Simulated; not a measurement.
# Cs3GaF6, r2SCAN: a self-consistent calculation at fixed positions

Program: an electronic-structure code (development build), plane waves with its own PAW datasets. The cell is strained, with displaced atoms. It was generated, and needn't be a real material.

## Input

Lengths are in Å, energies in eV and positions fractional. Keys for the starting density, mixing and convergence are left out.

```yaml
crystal:
  lattice:
    - [7.8e-05, 4.736933, 4.691686]
    - [4.76367, 0.007962, 4.683801]
    - [4.776627, 4.742005, -0.004994]
  atoms:
    - { symbol: Cs, position: [0.760742, 0.786385, 0.744979] }
    - { symbol: Cs, position: [0.254773, 0.237514, 0.269827] }
    - { symbol: Cs, position: [0.014597, 0.992612, 0.995262] }
    - { symbol: Ga, position: [0.459758, 0.539536, 0.49348] }
    - { symbol: F, position: [0.277003, 0.678423, 0.722682] }
    - { symbol: F, position: [0.684935, 0.320841, 0.703879] }
    - { symbol: F, position: [0.714523, 0.289679, 0.299858] }
    - { symbol: F, position: [0.258323, 0.706756, 0.310794] }
    - { symbol: F, position: [0.690261, 0.708479, 0.294119] }
    - { symbol: F, position: [0.268948, 0.303947, 0.705331] }
kpoints:
  mp_grid: { grid: [4, 4, 4], shift: [0.0, 0.0, 0.5] }
magnetization:
  spin_polarized: false
scf:
  occupations: { method: fermi_dirac }
  lower_state_search: "off"
hamiltonian:
  pseudopotentials: { kind: paw }
  xc: r2scan
basis:
  ecutwfc: 500
```

## Result

- Free energy: -25718.7596 eV per cell, -2571.8760 eV per atom (its zero depends on the PAW datasets)
- Energy extrapolated to zero smearing: -25718.7596 eV per cell
- Valence electrons: 82
- k-points at the start of the run: 32
- Spin: not polarised

Electrons near each atom are the smooth valence density's integral over a sphere (radii in Å: Cs 1.40, Ga 1.40, F 0.96). The spheres may overlap, only waves up to 11 Å⁻¹ are summed, and the values aren't ionic charges.

| Atom | Electrons |
|---|---|
| Cs 1 | 6.67 |
| Cs 2 | 6.67 |
| Cs 3 | 6.73 |
| Ga 4 | 13.08 |
| F 5 | 6.79 |
| F 6 | 6.71 |
| F 7 | 6.70 |
| F 8 | 6.77 |
| F 9 | 6.74 |
| F 10 | 6.73 |

Long-wave Fourier components of the smooth valence density, as its integral over the cell times exp(-iG·r), in electrons:

| h k l | d, Å | Re | Im |
|---|---|---|---|
| 0 0 1 | 5.472 | -17.1 | 0.26 |
| 1 0 0 | 5.465 | -13.1 | -4.23 |
| 1 1 1 | 5.465 | -17.4 | -1.14 |
| 0 1 0 | 5.452 | -15.8 | 2.80 |
| 0 1 1 | 4.770 | 20.2 | -2.93 |
| 1 0 1 | 4.736 | 19.8 | 3.41 |
| 1 1 0 | 4.690 | 19.9 | 2.95 |
| 1 1 2 | 3.365 | 12.4 | 0.52 |
| 1 -1 0 | 3.356 | 11.2 | 4.28 |
| 1 0 -1 | 3.349 | 10.8 | 1.79 |
| 1 2 1 | 3.340 | 12.8 | -5.79 |
| 2 1 1 | 3.333 | 10.7 | -2.84 |
| 0 1 -1 | 3.331 | 12.3 | -0.02 |
| 0 1 2 | 2.874 | -3.87 | 2.15 |

This state isn't known to be the ground state.
